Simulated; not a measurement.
# TiS2Li, ωPBEh: a self-consistent calculation at fixed positions

Program: an electronic-structure code (development build), plane waves with its own PAW datasets. The cell is strained, with displaced atoms. It was generated, and needn't be a real material.

## Input

Lengths are in Å, energies in eV and positions fractional. Keys for the starting density, mixing and convergence are left out.

```yaml
crystal:
  lattice:
    - [1.668289, 2.819145, -0.060086]
    - [-1.765782, 2.875432, -0.003081]
    - [-0.101979, -0.065241, 6.360195]
  atoms:
    - { symbol: Ti, position: [0.953328, 0.995175, 0.994063], spin: 1.0 }
    - { symbol: S, position: [0.359423, 0.354319, 0.236415], spin: 0.0 }
    - { symbol: S, position: [0.651324, 0.676372, 0.762852], spin: 0.0 }
    - { symbol: Li, position: [0.016772, 0.97874, 0.493323], spin: 0.0 }
kpoints:
  mp_grid: { grid: [6, 6, 3], shift: [0, 0, 0] }
magnetization:
  spin_polarized: true
scf:
  occupations: { method: fermi_dirac, width: 0.1109 }
hamiltonian:
  pseudopotentials: { kind: paw }
  xc: wpbeh
basis:
  ecutwfc: 420
```

## Result

- Free energy: -4517.1174 eV per cell, -1129.2793 eV per atom (its zero depends on the PAW datasets)
- Energy extrapolated to zero smearing: -4517.1151 eV per cell
- Valence electrons: 27
- k-points at the start of the run: 56
- Spin: collinear
- Total spin moment of the cell: about 1.0 μB

Electrons near each atom are the smooth valence density's integral over a sphere (radii in Å: Ti 1.40, S 1.32, Li 1.40). The spheres may overlap, only waves up to 11 Å⁻¹ are summed, and the values aren't ionic charges. The spin moments are the program's own, from other spheres that don't overlap.

| Atom | Electrons | Spin moment, μB |
|---|---|---|
| Ti 1 | 11.09 | 0.70 |
| S 2 | 5.52 | -0.01 |
| S 3 | 5.57 | 0.00 |
| Li 4 | 2.83 | 0.01 |

Long-wave Fourier components of the smooth valence density, as its integral over the cell times exp(-iG·r), in electrons:

| h k l | d, Å | Re | Im |
|---|---|---|---|
| 0 0 1 | 6.356 | 8.73 | 0.27 |
| 0 0 2 | 3.178 | 3.59 | 0.71 |
| 0 1 0 | 2.984 | 6.26 | 0.76 |
| 1 0 0 | 2.895 | 5.48 | 1.97 |
| 1 1 0 | 2.846 | 6.64 | 2.49 |
| 0 1 1 | 2.719 | 1.01 | 0.53 |
| 0 1 -1 | 2.683 | 8.28 | -0.54 |
| 1 0 -1 | 2.675 | 7.79 | 1.83 |
| 1 1 -1 | 2.619 | 0.52 | 2.40 |
| 1 0 1 | 2.597 | 1.00 | 2.34 |
| 1 1 1 | 2.576 | 7.73 | 1.66 |
| 0 1 2 | 2.194 | 7.78 | 0.83 |
| 1 0 -2 | 2.183 | 8.48 | 0.75 |
| 0 1 -2 | 2.157 | 8.29 | -0.33 |

This state isn't known to be the ground state. A hybrid can settle in a wrong state on a partly filled d or f shell, so these values are doubtful.
